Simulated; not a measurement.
# Cl6B2, HSE06: a self-consistent calculation at fixed positions

Program: an electronic-structure code (development build), plane waves with its own PAW datasets. The cell is a known structure type with other elements put in, then strained and with its atoms displaced. It was generated, and needn't be a real material.

## Input

Lengths are in Å, energies in eV and positions fractional. Keys for the starting density, mixing and convergence are left out.

```yaml
crystal:
  lattice:
    - [6.029506, -0.005547, 0.064126]
    - [-3.019557, 5.367336, -0.005349]
    - [0.068711, 0.033053, 6.548019]
  atoms:
    - { symbol: Cl, position: [0.368948, 0.028807, 0.256738] }
    - { symbol: Cl, position: [0.319051, 0.322217, 0.729022] }
    - { symbol: Cl, position: [0.960427, 0.315127, 0.29577] }
    - { symbol: Cl, position: [0.637858, 0.995476, 0.778543] }
    - { symbol: Cl, position: [0.645288, 0.656795, 0.293345] }
    - { symbol: Cl, position: [0.028404, 0.649202, 0.709939] }
    - { symbol: B, position: [0.295505, 0.638599, 0.244834] }
    - { symbol: B, position: [0.669268, 0.339116, 0.77214] }
kpoints:
  mp_grid: { grid: [2, 2, 2], shift: [0, 0, 0] }
magnetization:
  spin_polarized: false
scf:
  occupations: { method: fermi_dirac }
hamiltonian:
  pseudopotentials: { kind: paw }
  xc: hse06
basis:
  ecutwfc: 420
```

## Result

The hybrid ran on the mesh above. Its free energy and density were then corrected to a 4×4×3 mesh, by adding the change that a PBE run showed between the two meshes.

- Free energy: -6793.5119 eV per cell, -849.1890 eV per atom (its zero depends on the PAW datasets)
- Valence electrons: 48
- k-points at the start of the run: 8
- Spin: not polarised

Electrons near each atom are the smooth valence density's integral over a sphere (radii in Å: Cl 1.28, B 1.15). The spheres may overlap, only waves up to 11 Å⁻¹ are summed, and the values aren't ionic charges.

| Atom | Electrons |
|---|---|
| Cl 1 | 6.07 |
| Cl 2 | 6.10 |
| Cl 3 | 6.10 |
| Cl 4 | 6.13 |
| Cl 5 | 6.11 |
| Cl 6 | 6.10 |
| B 7 | 2.11 |
| B 8 | 2.19 |

Long-wave Fourier components of the smooth valence density, as its integral over the cell times exp(-iG·r), in electrons:

| h k l | d, Å | Re | Im |
|---|---|---|---|
| 0 0 1 | 6.547 | -4.43 | 0.12 |
| 0 1 0 | 5.364 | -2.23 | -2.03 |
| 1 -1 0 | 5.260 | -4.78 | 0.60 |
| 1 0 0 | 5.251 | -3.78 | -0.31 |
| 0 1 1 | 4.170 | 4.73 | -0.63 |
| 1 0 1 | 4.144 | -2.09 | 1.23 |
| 0 1 -1 | 4.129 | 1.04 | -0.04 |
| 1 -1 1 | 4.128 | 1.36 | -0.37 |
| 1 -1 -1 | 4.074 | -2.91 | 1.01 |
| 1 0 -1 | 4.050 | -1.74 | -0.46 |
| 0 0 2 | 3.273 | -23.6 | 3.16 |
| 1 -2 0 | 3.078 | -7.01 | -0.16 |
| 1 1 0 | 3.073 | -8.88 | -0.07 |
| 2 -1 0 | 3.014 | -9.01 | -0.22 |

This state isn't known to be the ground state.
